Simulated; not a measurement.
# Cu2B2Sm2, PBE: a self-consistent calculation at fixed positions

Program: an electronic-structure code (development build), plane waves with its own PAW datasets. The cell is a known structure type with other elements put in, then strained and with its atoms displaced. It was generated, and needn't be a real material.

## Input

Lengths are in Å, energies in eV and positions fractional. Keys for the starting density, mixing and convergence are left out.

```yaml
crystal:
  lattice:
    - [3.867387, -3.7e-05, -0.004015]
    - [-1.933726, 3.346568, 0.001559]
    - [-0.007357, -0.000949, 7.075104]
  atoms:
    - { symbol: Cu, position: [0.371877, 0.752671, 0.259399] }
    - { symbol: Cu, position: [0.68128, 0.403982, 0.755951] }
    - { symbol: B, position: [0.403858, 0.706069, 0.722041] }
    - { symbol: B, position: [0.705699, 0.304818, 0.221827] }
    - { symbol: Sm, position: [0.014881, 0.969826, 0.988735] }
    - { symbol: Sm, position: [0.96852, 0.976901, 0.511396] }
kpoints:
  mp_grid: { grid: [5, 5, 3], shift: [0.0, 0.0, 0.5] }
magnetization:
  spin_polarized: false
scf:
  occupations: { method: fermi_dirac }
  lower_state_search: "off"
hamiltonian:
  pseudopotentials: { kind: paw }
  xc: pbe
basis:
  ecutwfc: 420
```

## Result

- Free energy: -30041.4933 eV per cell, -5006.9155 eV per atom (its zero depends on the PAW datasets)
- Energy extrapolated to zero smearing: -30040.8054 eV per cell
- Valence electrons: 76
- k-points at the start of the run: 38
- Spin: not polarised

Electrons near each atom are the smooth valence density's integral over a sphere (radii in Å: Cu 1.40, B 1.15, Sm 1.40). The spheres may overlap, only waves up to 11 Å⁻¹ are summed, and the values aren't ionic charges.

| Atom | Electrons |
|---|---|
| Cu 1 | 18.97 |
| Cu 2 | 19.07 |
| B 3 | 2.76 |
| B 4 | 2.73 |
| Sm 5 | 13.87 |
| Sm 6 | 13.90 |

Long-wave Fourier components of the smooth valence density, as its integral over the cell times exp(-iG·r), in electrons:

| h k l | d, Å | Re | Im |
|---|---|---|---|
| 0 0 1 | 7.075 | -0.39 | 2.02 |
| 0 0 2 | 3.538 | -14.4 | 1.69 |
| 1 -1 0 | 3.349 | 3.13 | -6.20 |
| 1 0 0 | 3.349 | 0.15 | 4.56 |
| 0 1 0 | 3.346 | 5.63 | 9.90 |
| 1 0 -1 | 3.029 | 22.3 | -5.43 |
| 1 -1 -1 | 3.029 | -22.2 | -14.6 |
| 0 1 -1 | 3.026 | -20.5 | 9.67 |
| 0 1 1 | 3.025 | 19.3 | -12.3 |
| 1 -1 1 | 3.025 | 22.3 | 5.69 |
| 1 0 1 | 3.024 | -21.0 | 3.45 |
| 1 0 -2 | 2.434 | 28.0 | -1.05 |
| 1 -1 -2 | 2.434 | 25.4 | 3.15 |
| 0 1 -2 | 2.431 | 25.2 | -2.79 |

This state isn't known to be the ground state.
